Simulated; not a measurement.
# Os8Gd4, PBE: a self-consistent calculation at fixed positions

Program: an electronic-structure code (development build), plane waves with its own PAW datasets. The cell is strained, with displaced atoms. It was generated, and needn't be a real material.

## Input

Lengths are in Å, energies in eV and positions fractional. Keys for the starting density, mixing and convergence are left out.

```yaml
crystal:
  lattice:
    - [5.265834, -0.00709, 0.039566]
    - [-2.639057, 4.632579, 0.02979]
    - [0.065742, 0.095112, 8.826184]
  atoms:
    - { symbol: Os, position: [0.939026, 0.008082, 0.997522] }
    - { symbol: Os, position: [0.033087, 0.001422, 0.529156] }
    - { symbol: Os, position: [0.824042, 0.684464, 0.213823] }
    - { symbol: Os, position: [0.150755, 0.834493, 0.730732] }
    - { symbol: Os, position: [0.353897, 0.145645, 0.214055] }
    - { symbol: Os, position: [0.127894, 0.286803, 0.75247] }
    - { symbol: Os, position: [0.81573, 0.174812, 0.253863] }
    - { symbol: Os, position: [0.667624, 0.815863, 0.75416] }
    - { symbol: Gd, position: [0.274068, 0.652402, 0.070876] }
    - { symbol: Gd, position: [0.631768, 0.284211, 0.559911] }
    - { symbol: Gd, position: [0.353054, 0.696287, 0.432295] }
    - { symbol: Gd, position: [0.712638, 0.369548, 0.914167] }
kpoints:
  mp_grid: { grid: [4, 4, 2], shift: [0.0, 0.5, 0.5] }
magnetization:
  spin_polarized: false
scf:
  occupations: { method: fermi_dirac }
  lower_state_search: "off"
hamiltonian:
  pseudopotentials: { kind: paw }
  xc: pbe
basis:
  ecutwfc: 420
```

## Result

- Free energy: -128375.7303 eV per cell, -10697.9775 eV per atom (its zero depends on the PAW datasets)
- Energy extrapolated to zero smearing: -128374.3063 eV per cell
- Valence electrons: 200
- k-points at the start of the run: 16
- Spin: not polarised

Electrons near each atom are the smooth valence density's integral over a sphere (radii in Å: Os 1.40, Gd 1.40). The spheres may overlap, only waves up to 11 Å⁻¹ are summed, and the values aren't ionic charges.

| Atom | Electrons |
|---|---|
| Os 1 | 15.22 |
| Os 2 | 15.36 |
| Os 3 | 15.07 |
| Os 4 | 15.44 |
| Os 5 | 15.02 |
| Os 6 | 15.32 |
| Os 7 | 15.06 |
| Os 8 | 15.21 |
| Gd 9 | 16.15 |
| Gd 10 | 16.12 |
| Gd 11 | 16.03 |
| Gd 12 | 16.19 |

Long-wave Fourier components of the smooth valence density, as its integral over the cell times exp(-iG·r), in electrons:

| h k l | d, Å | Re | Im |
|---|---|---|---|
| 0 0 1 | 8.824 | 4.09 | 4.23 |
| 0 1 0 | 4.628 | 16.4 | 0.44 |
| 1 -1 0 | 4.582 | 2.28 | -1.88 |
| 1 0 0 | 4.571 | 13.1 | 5.38 |
| 0 0 2 | 4.412 | -12.6 | -13.6 |
| 0 1 1 | 4.135 | -6.92 | 3.04 |
| 1 0 1 | 4.098 | 9.06 | 15.6 |
| 1 -1 1 | 4.071 | 0.69 | 11.5 |
| 0 1 -1 | 4.063 | -9.21 | -0.81 |
| 1 -1 -1 | 4.063 | 2.49 | -5.66 |
| 1 0 -1 | 4.020 | 9.49 | 0.09 |
| 0 1 2 | 3.228 | -3.96 | -7.53 |
| 1 0 2 | 3.213 | -13.1 | -8.11 |
| 1 -1 2 | 3.182 | -18.2 | -2.66 |

This state isn't known to be the ground state.
